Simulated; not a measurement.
# Ni4C4O12, r2SCAN: a self-consistent calculation at fixed positions

Program: an electronic-structure code (development build), plane waves with its own PAW datasets. The cell is disordered. It was generated, and needn't be a real material.

## Input

Lengths are in Å, energies in eV and positions fractional. Keys for the starting density, mixing and convergence are left out.

```yaml
crystal:
  lattice:
    - [5.705447, -0.682972, 0.432843]
    - [0.478195, 5.832111, 0.782434]
    - [-0.923072, 0.487058, 5.835273]
  atoms:
    - { symbol: Ni, position: [0.49374, 0.06204, 0.502788] }
    - { symbol: Ni, position: [0.129639, 0.685084, 0.066678] }
    - { symbol: Ni, position: [0.3743, 0.517526, 0.479888] }
    - { symbol: Ni, position: [0.711734, 0.210281, 0.105525] }
    - { symbol: C, position: [0.429789, 0.491863, 0.891496] }
    - { symbol: C, position: [0.550635, 0.691751, 0.128267] }
    - { symbol: C, position: [0.858153, 0.821743, 0.642459] }
    - { symbol: C, position: [0.727763, 0.373482, 0.7038] }
    - { symbol: O, position: [0.063682, 0.393678, 0.856053] }
    - { symbol: O, position: [0.915989, 0.141418, 0.473967] }
    - { symbol: O, position: [0.038951, 0.07328, 0.96965] }
    - { symbol: O, position: [0.759764, 0.592955, 0.916391] }
    - { symbol: O, position: [0.283431, 0.194834, 0.771048] }
    - { symbol: O, position: [0.98759, 0.552161, 0.54924] }
    - { symbol: O, position: [0.264456, 0.774651, 0.701831] }
    - { symbol: O, position: [0.747354, 0.911271, 0.916661] }
    - { symbol: O, position: [0.737234, 0.451341, 0.366232] }
    - { symbol: O, position: [0.295685, 0.305374, 0.166313] }
    - { symbol: O, position: [0.111733, 0.986261, 0.303556] }
    - { symbol: O, position: [0.846351, 0.771617, 0.295837] }
kpoints:
  mp_grid: { grid: [3, 3, 3], shift: [0.5, 0.0, 0.5] }
magnetization:
  spin_polarized: false
scf:
  occupations: { method: fermi_dirac, width: 0.0198 }
  lower_state_search: "off"
hamiltonian:
  pseudopotentials: { kind: paw }
  xc: r2scan
basis:
  ecutwfc: 500
```

## Result

- Free energy: -31139.3480 eV per cell, -1556.9674 eV per atom (its zero depends on the PAW datasets)
- Energy extrapolated to zero smearing: -31139.3364 eV per cell
- Valence electrons: 160
- k-points at the start of the run: 14
- Spin: not polarised

Electrons near each atom are the smooth valence density's integral over a sphere (radii in Å: Ni 1.38, C 1.06, O 0.95). The spheres may overlap, only waves up to 11 Å⁻¹ are summed, and the values aren't ionic charges.

| Atom | Electrons |
|---|---|
| Ni 1 | 16.92 |
| Ni 2 | 17.05 |
| Ni 3 | 17.11 |
| Ni 4 | 17.05 |
| C 5 | 3.13 |
| C 6 | 3.11 |
| C 7 | 3.02 |
| C 8 | 3.08 |
| O 9 | 5.33 |
| O 10 | 5.31 |
| O 11 | 5.27 |
| O 12 | 5.45 |
| O 13 | 5.29 |
| O 14 | 5.35 |
| O 15 | 5.36 |
| O 16 | 5.39 |
| O 17 | 5.40 |
| O 18 | 5.36 |
| O 19 | 5.25 |
| O 20 | 5.37 |

Long-wave Fourier components of the smooth valence density, as the integral over the cell of the density times exp(-iG·r), in electrons:

| h k l | d, Å | Re | Im |
|---|---|---|---|
| 0 0 1 | 5.788 | -0.52 | -10.0 |
| 0 1 0 | 5.785 | -8.07 | -4.88 |
| 1 0 0 | 5.739 | -0.73 | -1.99 |
| 0 1 1 | 4.567 | -3.17 | 2.25 |
| 1 0 -1 | 4.263 | 16.5 | 9.36 |
| 1 -1 0 | 4.093 | -13.6 | -4.01 |
| 1 1 0 | 4.056 | 11.8 | 27.2 |
| 1 0 1 | 3.910 | 30.9 | 8.20 |
| 0 1 -1 | 3.739 | 1.65 | 5.15 |
| 1 -1 -1 | 3.713 | 0.43 | -4.19 |
| 1 1 1 | 3.449 | 20.1 | -12.2 |
| 1 1 -1 | 3.207 | 0.00 | 18.3 |
| 1 -1 1 | 3.064 | -9.41 | 1.02 |
| 0 0 2 | 2.894 | 34.0 | -7.16 |

This state isn't known to be the ground state. Spin polarisation was switched off, and a magnetic state may lie much lower.
